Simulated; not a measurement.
# O3Cu2Sr, PBE +U with spin-orbit coupling: a self-consistent calculation at fixed positions

Program: an electronic-structure code (development build), plane waves with its own PAW datasets. The cell matches entry 4124613 of the Crystallography Open Database, at 1.036 times its volume per atom.

## Input

Lengths are in Å, energies in eV and positions fractional. Keys for the starting density, mixing and convergence are left out.

```yaml
crystal:
  lattice:
    - [1.98902322, 5.85019628, 0.0]
    - [1.98902322, -5.85019628, 0.0]
    - [0.0, 0.0, -3.53412993]
  atoms:
    - { symbol: O, position: [0.5, 0.5, 0.0] }
    - { symbol: Cu, position: [0.3342, 0.6658, 0.0], spin: 1, spin_axis: [0.0, 0.0, -1.0] }
    - { symbol: Cu, position: [0.6658, 0.3342, 0.0], spin: -1, spin_axis: [0.0, 0.0, -1.0] }
    - { symbol: O, position: [0.1699, 0.8301, 0.0] }
    - { symbol: O, position: [0.8301, 0.1699, 0.0] }
    - { symbol: Sr, position: [0.0, 0.0, 0.5] }
kpoints:
  mp_grid: { grid: [5, 5, 5], shift: [0.0, 0.0, 0.5] }
magnetization:
  noncollinear: true
  spin_orbit: true
scf:
  occupations: { method: gaussian, width: 0.017 }
hamiltonian:
  pseudopotentials: { kind: paw_fr }
  xc: pbe
  hubbard:
    projectors: all-electron-ortho-atomic
    sites: [{ species: Cu, l: d, u_eff: 4.66 }]
basis:
  ecutwfc: 420
```

## Result

- Free energy: -18496.7634 eV per cell, -3082.7939 eV per atom (its zero depends on the PAW datasets)
- Energy extrapolated to zero smearing: -18496.7634 eV per cell
- Valence electrons: 66
- k-points at the start of the run: 125 (the crystal's symmetry wasn't imposed)
- Spin: spinor wavefunctions
- Total spin moment of the cell: about (0.0, -1.2, 0.0) μB

Electrons near each atom are the smooth valence density's integral over a sphere (radii in Å: O 0.95, Cu 1.40, Sr 1.40). The spheres may overlap, only waves up to 11 Å⁻¹ are summed, and the values aren't ionic charges. The spin moments are the program's own, under a smooth weight round each atom that overlaps its neighbours', so an atom can show some of a neighbour's spin and they needn't add up to the total.

| Atom | Electrons | Spin moment (x, y, z), μB |
|---|---|---|
| O 1 | 5.65 | 0.00, -0.09, 0.00 |
| Cu 2 | 19.04 | 0.00, -0.41, 0.00 |
| Cu 3 | 19.04 | 0.00, -0.41, 0.00 |
| O 4 | 5.63 | 0.00, -0.22, 0.00 |
| O 5 | 5.63 | 0.00, -0.22, 0.00 |
| Sr 6 | 8.10 | 0.00, 0.00, 0.00 |

Eigenvalues of the Hubbard occupation matrices (spin and orbital together):

- Cu 2 3d: 0.58 0.93 0.97 0.98 1.00 1.00 1.00 1.00 1.00 1.00
- Cu 3 3d: 0.58 0.93 0.97 0.98 1.00 1.00 1.00 1.00 1.00 1.00

Long-wave Fourier components of the smooth valence density, as its integral over the cell times exp(-iG·r), in electrons:

| h k l | d, Å | Re | Im |
|---|---|---|---|
| 1 -1 0 | 5.850 | -9.70 | 0.00 |
| 0 1 0 | 3.766 | -10.2 | 0.00 |
| 1 0 0 | 3.766 | -10.2 | 0.00 |
| 0 0 1 | 3.534 | 40.1 | 0.00 |
| 1 -1 1 | 3.025 | -19.1 | 0.00 |
| 1 -1 -1 | 3.025 | -19.1 | 0.00 |
| 2 -2 0 | 2.925 | -9.61 | 0.00 |
| 1 -2 0 | 2.785 | 19.4 | 0.00 |
| 2 -1 0 | 2.785 | 19.4 | 0.00 |
| 0 1 1 | 2.577 | -17.5 | 0.00 |
| 0 1 -1 | 2.577 | -17.5 | 0.00 |
| 1 0 1 | 2.577 | -17.5 | 0.00 |
| 1 0 -1 | 2.577 | -17.5 | 0.00 |
| 2 -2 1 | 2.253 | -15.4 | 0.00 |

This state isn't known to be the ground state.
